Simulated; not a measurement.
# Er2Ni2Si4, PBE: a self-consistent calculation at fixed positions

Program: an electronic-structure code (development build), plane waves with its own PAW datasets. The cell matches entry 2207923 of the Crystallography Open Database, at 1.011 times its volume per atom.

## Input

Lengths are in Å, energies in eV and positions fractional. Keys for the starting density, mixing and convergence are left out.

```yaml
crystal:
  lattice:
    - [3.956739, 0.0, 0.0]
    - [1.97837, -8.28122, 0.0]
    - [0.0, 0.0, -3.946301]
  atoms:
    - { symbol: Er, position: [0.10553, 0.78894, 0.75] }
    - { symbol: Er, position: [0.89447, 0.21106, 0.25] }
    - { symbol: Ni, position: [0.32389, 0.35222, 0.75] }
    - { symbol: Ni, position: [0.67611, 0.64778, 0.25] }
    - { symbol: Si, position: [0.46055, 0.0789, 0.75] }
    - { symbol: Si, position: [0.53945, 0.9211, 0.25] }
    - { symbol: Si, position: [0.74973, 0.50054, 0.75] }
    - { symbol: Si, position: [0.25027, 0.49946, 0.25] }
kpoints:
  mp_grid: { grid: [5, 2, 5], shift: [0.0, 0.5, 0.0] }
magnetization:
  spin_polarized: false
scf:
  occupations: { method: fermi_dirac }
  lower_state_search: "off"
hamiltonian:
  pseudopotentials: { kind: paw }
  xc: pbe
basis:
  ecutwfc: 420
```

## Result

- Free energy: -38400.9127 eV per cell, -4800.1141 eV per atom (its zero depends on the PAW datasets)
- Energy extrapolated to zero smearing: -38400.3556 eV per cell
- Valence electrons: 96
- k-points at the start of the run: 15
- Spin: not polarised

Electrons near each atom are the smooth valence density's integral over a sphere (radii in Å: Er 1.40, Ni 1.38, Si 1.40). The spheres may overlap, only waves up to 11 Å⁻¹ are summed, and the values aren't ionic charges.

| Atom | Electrons |
|---|---|
| Er 1 | 20.07 |
| Er 2 | 20.07 |
| Ni 3 | 18.22 |
| Ni 4 | 18.22 |
| Si 5 | 3.62 |
| Si 6 | 3.62 |
| Si 7 | 3.65 |
| Si 8 | 3.65 |

Long-wave Fourier components of the smooth valence density, as its integral over the cell times exp(-iG·r), in electrons:

| h k l | d, Å | Re | Im |
|---|---|---|---|
| 0 1 0 | 8.281 | -11.5 | 0.00 |
| 0 2 0 | 4.141 | -32.9 | 0.00 |
| 1 0 0 | 3.848 | 9.20 | 0.00 |
| 1 1 0 | 3.848 | 9.20 | 0.00 |
| 0 1 1 | 3.562 | -6.08 | 0.00 |
| 0 1 -1 | 3.562 | 6.08 | 0.00 |
| 1 -1 0 | 3.216 | 13.5 | 0.00 |
| 1 2 0 | 3.216 | 13.5 | 0.00 |
| 0 2 1 | 2.857 | -37.2 | 0.00 |
| 0 2 -1 | 2.857 | 37.2 | 0.00 |
| 0 3 0 | 2.760 | 4.67 | 0.00 |
| 1 0 1 | 2.755 | 38.9 | 0.00 |
| 1 0 -1 | 2.755 | -38.9 | 0.00 |
| 1 1 1 | 2.755 | -38.9 | 0.00 |

This state isn't known to be the ground state.
